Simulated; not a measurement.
# CoO3Ca2, PBE +U: a self-consistent calculation at fixed positions

Program: an electronic-structure code (development build), plane waves with its own PAW datasets. The cell is strained, with displaced atoms. It was generated, and needn't be a real material.

## Input

Lengths are in Å, energies in eV and positions fractional. Keys for the starting density, mixing and convergence are left out.

```yaml
crystal:
  lattice:
    - [2.372157, 2.24077, -2.6e-05]
    - [2.450379, -2.323723, -0.029605]
    - [1.59756, -0.096005, -10.638716]
  atoms:
    - { symbol: Co, position: [0.734611, 0.744613, 0.48295] }
    - { symbol: O, position: [0.230328, 0.090091, 0.502182] }
    - { symbol: O, position: [0.850877, 0.843642, 0.313514] }
    - { symbol: Ca, position: [0.314263, 0.364361, 0.263329] }
    - { symbol: Ca, position: [0.185557, 0.17963, 0.723858] }
    - { symbol: O, position: [0.698128, 0.652823, 0.650936] }
kpoints:
  mp_grid: { grid: [6, 5, 2], shift: [0.5, 0.0, 0.5] }
magnetization:
  spin_polarized: true
scf:
  occupations: { method: fermi_dirac }
hamiltonian:
  pseudopotentials: { kind: paw }
  xc: pbe
  hubbard:
    projectors: all-electron-ortho-atomic
    sites:
      - { species: Co, l: d, u_eff: 5.89 }
      - { species: O, l: p, u_eff: 0.0 }
    v: [{ species: [Co, O], l: [d, p], v: 0.67, r_cut: 2.146 }]
basis:
  ecutwfc: 420
```

## Result

- Free energy: -10462.9298 eV per cell, -1743.8216 eV per atom (its zero depends on the PAW datasets)
- Energy extrapolated to zero smearing: -10462.9035 eV per cell
- Valence electrons: 55
- k-points at the start of the run: 30
- Spin: collinear
- Total spin moment of the cell: about 2.5 μB

Electrons near each atom are the smooth valence density's integral over a sphere (radii in Å: Co 1.39, O 0.95, Ca 1.40). The spheres may overlap, only waves up to 11 Å⁻¹ are summed, and the values aren't ionic charges. The spin moments are the program's own, from other spheres that don't overlap.

| Atom | Electrons | Spin moment, μB |
|---|---|---|
| Co 1 | 17.20 | 2.11 |
| O 2 | 5.60 | -0.02 |
| O 3 | 5.72 | -0.01 |
| Ca 4 | 8.56 | 0.00 |
| Ca 5 | 8.51 | 0.01 |
| O 6 | 5.70 | -0.04 |

Long-wave Fourier components of the smooth valence density, as its integral over the cell times exp(-iG·r), in electrons:

| h k l | d, Å | Re | Im |
|---|---|---|---|
| 0 0 1 | 10.628 | -30.4 | -2.41 |
| 0 0 2 | 5.314 | -0.59 | 0.50 |
| 0 0 3 | 3.543 | -3.25 | -0.10 |
| 0 1 0 | 3.349 | 2.16 | 8.36 |
| 0 1 1 | 3.307 | -0.35 | -11.0 |
| 1 0 0 | 3.243 | 0.66 | 5.44 |
| 1 0 1 | 3.189 | 1.50 | -9.73 |
| 0 1 -1 | 3.091 | -5.69 | -14.2 |
| 1 0 -1 | 3.022 | -0.95 | -11.2 |
| 0 1 2 | 2.997 | 1.06 | 17.4 |
| 1 0 2 | 2.895 | -3.96 | 15.2 |
| 0 1 -2 | 2.694 | 6.19 | 11.4 |
| 1 0 -2 | 2.657 | 0.15 | 10.8 |
| 0 0 4 | 2.657 | 20.4 | 4.52 |

This state isn't known to be the ground state.
